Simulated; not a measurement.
# LaO2H2, revPBE: a self-consistent calculation at fixed positions

Program: an electronic-structure code (development build), plane waves with its own PAW datasets. The system is an isolated atom, molecule or cluster in a periodic box.

## Input

Lengths are in Å, energies in eV and positions fractional. Keys for the starting density, mixing and convergence are left out.

```yaml
crystal:
  lattice:
    - [16.79844, 0.0, 0.0]
    - [0.0, 16.79844, 0.0]
    - [0.0, 0.0, 16.79844]
  atoms:
    - { symbol: La, position: [0.5, 0.5, 0.5] }
    - { symbol: O, position: [0.5, 0.5, 0.661734553] }
    - { symbol: H, position: [0.5, 0.552385816, 0.686141581] }
    - { symbol: O, position: [0.5, 0.5, 0.338265447] }
    - { symbol: H, position: [0.5, 0.552385816, 0.313858419] }
kpoints:
  mp_grid: { grid: [1, 1, 1], shift: [0.0, 0.0, 0.0] }
magnetization:
  spin_polarized: true
scf:
  occupations: { method: fermi_dirac }
hamiltonian:
  pseudopotentials: { kind: paw }
  xc: revpbe
basis:
  ecutwfc: 420
```

## Result

- Free energy: -7424.9214 eV per cell, -1484.9843 eV per atom (its zero depends on the PAW datasets)
- Energy extrapolated to zero smearing: -7424.8565 eV per cell
- Valence electrons: 25
- k-points at the start of the run: 1
- Spin: collinear
- Total spin moment of the cell: about -0.9 μB

Electrons near each atom are the smooth valence density's integral over a sphere (radii in Å: La 1.40, O 0.95, H 0.66). The spheres may overlap, only waves up to 11 Å⁻¹ are summed, and the values aren't ionic charges. The spin moments are the program's own, from other spheres that don't overlap.

| Atom | Electrons | Spin moment, μB |
|---|---|---|
| La 1 | 8.06 | -0.26 |
| O 2 | 5.70 | 0.00 |
| H 3 | 1.05 | 0.00 |
| O 4 | 5.70 | 0.00 |
| H 5 | 1.05 | 0.00 |

Long-wave Fourier components of the smooth valence density, as its integral over the cell times exp(-iG·r), in electrons:

| h k l | d, Å | Re | Im |
|---|---|---|---|
| 0 0 1 | 16.798 | -17.2 | 0.00 |
| 0 1 0 | 16.798 | -24.3 | 0.52 |
| 1 0 0 | 16.798 | -24.5 | 0.00 |
| 0 1 1 | 11.878 | 16.7 | -0.24 |
| 0 1 -1 | 11.878 | 16.7 | -0.24 |
| 1 0 1 | 11.878 | 16.9 | 0.00 |
| 1 0 -1 | 11.878 | 16.9 | 0.00 |
| 1 1 0 | 11.878 | 23.9 | -0.51 |
| 1 -1 0 | 11.878 | 23.9 | 0.51 |
| 1 1 1 | 9.699 | -16.4 | 0.24 |
| 1 1 -1 | 9.699 | -16.4 | 0.24 |
| 1 -1 1 | 9.699 | -16.4 | -0.24 |
| 1 -1 -1 | 9.699 | -16.4 | -0.24 |
| 0 0 2 | 8.399 | 2.04 | 0.00 |

This state isn't known to be the ground state.
